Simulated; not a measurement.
# NTi2I2, a composed functional: a self-consistent calculation at fixed positions

Program: an electronic-structure code (development build), plane waves with its own PAW datasets. The cell is a crystal's, with a point defect. It was generated, and needn't be a real material.

## Input

Lengths are in Å, energies in eV and positions fractional. Keys for the starting density, mixing and convergence are left out.

```yaml
crystal:
  lattice:
    - [4.004598, -0.016098, -0.126059]
    - [-0.014358, 3.514392, -0.0206]
    - [-0.28644, -0.052481, 8.796895]
  atoms:
    - { symbol: "N", position: [0.045486, 0.026673, 0.96125] }
    - { symbol: Ti, position: [0.024468, 0.469239, 0.092486] }
    - { symbol: Ti, position: [0.527942, 0.96184, 0.925912] }
    - { symbol: I, position: [0.010905, 0.016095, 0.314381] }
    - { symbol: I, position: [0.476055, 0.483751, 0.70585] }
kpoints:
  mp_grid: { grid: [5, 5, 2], shift: [0.0, 0.5, 0.0] }
magnetization:
  spin_polarized: false
scf:
  occupations: { method: fermi_dirac, width: 0.0799 }
  lower_state_search: "off"
hamiltonian:
  pseudopotentials: { kind: paw }
  xc: { exchange: rpbe, correlation: vwn5 }
basis:
  ecutwfc: 420
```

## Result

- Free energy: -20616.7093 eV per cell, -4123.3419 eV per atom (its zero depends on the PAW datasets)
- Energy extrapolated to zero smearing: -20616.6556 eV per cell
- Valence electrons: 63
- k-points at the start of the run: 26
- Spin: not polarised

Electrons near each atom are the smooth valence density's integral over a sphere (radii in Å: N 1.02, Ti 1.40, I 1.40). The spheres may overlap, only waves up to 11 Å⁻¹ are summed, and the values aren't ionic charges.

| Atom | Electrons |
|---|---|
| N 1 | 4.98 |
| Ti 2 | 11.17 |
| Ti 3 | 11.19 |
| I 4 | 15.28 |
| I 5 | 15.27 |

Long-wave Fourier components of the smooth valence density, as its integral over the cell times exp(-iG·r), in electrons:

| h k l | d, Å | Re | Im |
|---|---|---|---|
| 0 0 1 | 8.783 | 13.4 | 0.76 |
| 0 0 2 | 4.391 | -7.16 | 3.53 |
| 1 0 0 | 3.998 | 4.10 | -3.65 |
| 1 0 -1 | 3.730 | 1.89 | 29.6 |
| 1 0 1 | 3.554 | 1.61 | -28.8 |
| 0 1 0 | 3.514 | 3.64 | -2.66 |
| 0 1 -1 | 3.276 | 4.00 | 12.5 |
| 0 1 1 | 3.249 | 1.07 | -11.4 |
| 1 0 -2 | 3.055 | 4.94 | -0.48 |
| 0 0 3 | 2.928 | 19.3 | -0.94 |
| 1 0 2 | 2.866 | 1.08 | 2.79 |
| 0 1 -2 | 2.760 | 7.57 | -23.3 |
| 0 1 2 | 2.728 | 3.39 | 25.8 |
| 1 -1 0 | 2.651 | 9.09 | 5.23 |

This state isn't known to be the ground state.
